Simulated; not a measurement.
# S4TeFe3, revPBE with spin-orbit coupling: a self-consistent calculation at fixed positions

Program: an electronic-structure code (development build), plane waves with its own PAW datasets. The cell is a known structure type with other elements put in, at an estimated volume. It was generated, and needn't be a real material.

## Input

Lengths are in Å, energies in eV and positions fractional. Keys for the starting density, mixing and convergence are left out.

```yaml
crystal:
  lattice:
    - [0.0, 5.33745827, 0.0]
    - [5.33745827, 0.0, 0.0]
    - [2.66872913, 2.66872913, -5.32810227]
  atoms:
    - { symbol: S, position: [0.61685, 0.61685, 0.25784] }
    - { symbol: S, position: [0.38315, 0.87469, 0.74216] }
    - { symbol: S, position: [0.12531, 0.12531, 0.25784] }
    - { symbol: S, position: [0.87469, 0.38315, 0.74216] }
    - { symbol: Te, position: [0.0, 0.0, 0.0] }
    - { symbol: Fe, position: [0.25, 0.75, 0.5], spin: 4, spin_axis: [0.40873, 0.40873, -0.81602] }
    - { symbol: Fe, position: [0.75, 0.25, 0.5], spin: -4, spin_axis: [0.40873, 0.40873, -0.81602] }
    - { symbol: Fe, position: [0.5, 0.5, 0.0], spin: 4, spin_axis: [0.40873, 0.40873, -0.81602] }
kpoints:
  mp_grid: { grid: [4, 4, 4], shift: [0.0, 0.0, 0.5] }
magnetization:
  noncollinear: true
  spin_orbit: true
scf:
  occupations: { method: fermi_dirac }
hamiltonian:
  pseudopotentials: { kind: paw_fr }
  xc: revpbe
basis:
  ecutwfc: 420
```

## Result

- Free energy: -24058.1320 eV per cell, -3007.2665 eV per atom (its zero depends on the PAW datasets)
- Energy extrapolated to zero smearing: -24058.0161 eV per cell
- Valence electrons: 88
- k-points at the start of the run: 64
- Spin: spinor wavefunctions
- Total spin moment of the cell: about (2.9, 0.9, 0.0) μB

Electrons near each atom are the smooth valence density's integral over a sphere (radii in Å: S 1.32, Te 1.40, Fe 1.40). The spheres may overlap, only waves up to 11 Å⁻¹ are summed, and the values aren't ionic charges. The spin moments are the program's own, under a smooth weight round each atom that overlaps its neighbours', so an atom can show some of a neighbour's spin and they needn't add up to the total.

| Atom | Electrons | Spin moment (x, y, z), μB |
|---|---|---|
| S 1 | 5.62 | 0.03, 0.01, 0.00 |
| S 2 | 5.62 | 0.03, 0.01, 0.00 |
| S 3 | 5.62 | 0.03, 0.01, 0.00 |
| S 4 | 5.62 | 0.03, 0.01, 0.00 |
| Te 5 | 14.37 | -0.02, -0.02, 0.00 |
| Fe 6 | 15.73 | 1.61, 1.75, 0.01 |
| Fe 7 | 15.72 | -1.10, -2.15, -0.01 |
| Fe 8 | 15.66 | 2.13, 1.25, 0.01 |

Long-wave Fourier components of the smooth valence density, as its integral over the cell times exp(-iG·r), in electrons:

| h k l | d, Å | Re | Im |
|---|---|---|---|
| 0 0 1 | 5.328 | -2.09 | 0.00 |
| 0 1 0 | 4.772 | -1.66 | 0.01 |
| 1 0 0 | 4.772 | -1.66 | -0.01 |
| 0 1 1 | 4.772 | -1.66 | -0.01 |
| 1 0 1 | 4.772 | -1.66 | 0.01 |
| 1 1 1 | 3.774 | -1.74 | 0.00 |
| 1 -1 0 | 3.774 | -1.74 | 0.00 |
| 1 1 0 | 3.080 | 44.2 | -11.0 |
| 1 -1 1 | 3.080 | 44.2 | -11.0 |
| 1 -1 -1 | 3.080 | 44.2 | 11.0 |
| 1 1 2 | 3.080 | 44.2 | 11.0 |
| 0 1 -1 | 2.957 | -1.96 | -0.01 |
| 1 0 -1 | 2.957 | -1.95 | 0.01 |
| 0 1 2 | 2.957 | -1.96 | 0.01 |

This state isn't known to be the ground state.
